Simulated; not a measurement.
# Zn5Ce, r2SCAN: a self-consistent calculation at fixed positions

Program: an electronic-structure code (development build), plane waves with its own PAW datasets. The cell matches entry 2310305 of the Crystallography Open Database, at 1.021 times its volume per atom.

## Input

Lengths are in Å, energies in eV and positions fractional. Keys for the starting density, mixing and convergence are left out.

```yaml
crystal:
  lattice:
    - [2.727023, 4.723338, 0.0]
    - [-2.727023, 4.723338, 0.0]
    - [0.0, 0.0, 4.29442]
  atoms:
    - { symbol: Zn, position: [0.5, 0.5, 0.5] }
    - { symbol: Zn, position: [0.5, 0.0, 0.5] }
    - { symbol: Zn, position: [0.0, 0.5, 0.5] }
    - { symbol: Ce, position: [0.0, 0.0, 0.0] }
    - { symbol: Zn, position: [0.3333, 0.3334, 0.0] }
    - { symbol: Zn, position: [0.6666, 0.6667, 0.0] }
kpoints:
  mp_grid: { grid: [4, 4, 4], shift: [0.0, 0.0, 0.0] }
magnetization:
  spin_polarized: false
scf:
  occupations: { method: fermi_dirac }
  lower_state_search: standard
hamiltonian:
  pseudopotentials: { kind: paw }
  xc: r2scan
basis:
  ecutwfc: 500
```

## Result

- Free energy: -23219.6420 eV per cell, -3869.9403 eV per atom (its zero depends on the PAW datasets)
- Energy extrapolated to zero smearing: -23219.5214 eV per cell
- Valence electrons: 72
- k-points at the start of the run: 21
- Spin: not polarised

Electrons near each atom are the smooth valence density's integral over a sphere (radii in Å: Zn 1.40, Ce 1.40). The spheres may overlap, only waves up to 11 Å⁻¹ are summed, and the values aren't ionic charges.

| Atom | Electrons |
|---|---|
| Zn 1 | 11.35 |
| Zn 2 | 11.35 |
| Zn 3 | 11.35 |
| Ce 4 | 9.21 |
| Zn 5 | 11.43 |
| Zn 6 | 11.43 |

Long-wave Fourier components of the smooth valence density, as its integral over the cell times exp(-iG·r), in electrons:

| h k l | d, Å | Re | Im |
|---|---|---|---|
| 0 1 0 | 4.723 | -12.6 | 0.00 |
| 1 0 0 | 4.723 | -12.6 | 0.00 |
| 1 1 0 | 4.723 | -12.6 | 0.00 |
| 0 0 1 | 4.294 | -2.85 | 0.00 |
| 0 1 1 | 3.178 | 4.90 | 0.00 |
| 0 1 -1 | 3.178 | 4.90 | 0.00 |
| 1 0 1 | 3.178 | 4.90 | 0.00 |
| 1 0 -1 | 3.178 | 4.90 | 0.00 |
| 1 1 1 | 3.178 | 4.90 | 0.00 |
| 1 1 -1 | 3.178 | 4.90 | 0.00 |
| 1 -1 0 | 2.727 | 11.7 | 0.01 |
| 1 2 0 | 2.727 | 11.7 | -0.01 |
| 2 1 0 | 2.727 | 11.7 | 0.01 |
| 0 2 0 | 2.362 | 17.2 | 0.00 |

This state isn't known to be the ground state.
